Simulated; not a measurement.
# Co6MgP4, a composed functional: a self-consistent calculation at fixed positions

Program: an electronic-structure code (development build), plane waves with its own PAW datasets. The cell is a slab in vacuum. It was generated, and needn't be a real material.

## Input

Lengths are in Å, energies in eV and positions fractional. Keys for the starting density, mixing and convergence are left out.

```yaml
crystal:
  lattice:
    - [3.46177, 0.0, 0.0]
    - [-0.136768, -6.686654, 0.0]
    - [0.0, 0.0, 13.818088]
  atoms:
    - { symbol: Co, position: [0.017974, 0.367248, 0.346864] }
    - { symbol: Co, position: [0.943036, 0.620815, 0.106838] }
    - { symbol: Co, position: [0.006923, 0.020872, 0.343323] }
    - { symbol: Co, position: [0.527959, 0.852385, 0.196838] }
    - { symbol: Co, position: [0.454864, 0.681016, 0.362721] }
    - { symbol: Co, position: [0.523709, 0.492395, 0.198588] }
    - { symbol: Mg, position: [0.974532, 0.222237, 0.130437] }
    - { symbol: P, position: [0.569235, 0.418141, 0.041799] }
    - { symbol: P, position: [0.490506, 0.168086, 0.277643] }
    - { symbol: P, position: [0.487476, 0.883903, 0.031502] }
    - { symbol: P, position: [0.008279, 0.623376, 0.261766] }
kpoints:
  mp_grid: { grid: [5, 3, 1], shift: [0.5, 0.0, 0.0] }
magnetization:
  spin_polarized: false
scf:
  occupations: { method: fermi_dirac, width: 0.0291 }
  lower_state_search: "off"
hamiltonian:
  pseudopotentials: { kind: paw }
  xc: { exchange: r2scan, correlation: pbesol }
basis:
  ecutwfc: 500
```

## Result

- Free energy: -35783.4556 eV per cell, -3253.0414 eV per atom (its zero depends on the PAW datasets)
- Energy extrapolated to zero smearing: -35783.4340 eV per cell
- Valence electrons: 132
- k-points at the start of the run: 8
- Spin: not polarised

Electrons near each atom are the smooth valence density's integral over a sphere (radii in Å: Co 1.39, Mg 1.40, P 1.39). The spheres may overlap, only waves up to 11 Å⁻¹ are summed, and the values aren't ionic charges.

| Atom | Electrons |
|---|---|
| Co 1 | 16.94 |
| Co 2 | 17.45 |
| Co 3 | 16.77 |
| Co 4 | 16.89 |
| Co 5 | 16.66 |
| Co 6 | 17.86 |
| Mg 7 | 9.14 |
| P 8 | 4.85 |
| P 9 | 5.12 |
| P 10 | 4.18 |
| P 11 | 5.97 |

Long-wave Fourier components of the smooth valence density, as its integral over the cell times exp(-iG·r), in electrons:

| h k l | d, Å | Re | Im |
|---|---|---|---|
| 0 0 1 | 13.818 | 8.98 | -101 |
| 0 0 2 | 6.909 | -37.1 | -0.29 |
| 0 1 0 | 6.687 | -19.3 | 14.5 |
| 0 1 1 | 6.019 | 1.75 | 19.8 |
| 0 1 -1 | 6.019 | -19.0 | -7.80 |
| 0 1 2 | 4.805 | 9.90 | 8.95 |
| 0 1 -2 | 4.805 | -6.61 | -13.8 |
| 0 0 3 | 4.606 | 11.3 | -14.4 |
| 0 1 3 | 3.793 | 9.61 | -0.59 |
| 0 1 -3 | 3.793 | 5.35 | -15.9 |
| 1 0 0 | 3.461 | 2.89 | 5.00 |
| 0 0 4 | 3.454 | -38.6 | -7.30 |
| 1 0 1 | 3.357 | -0.93 | 10.9 |
| 1 0 -1 | 3.357 | -7.52 | 9.81 |

This state isn't known to be the ground state.
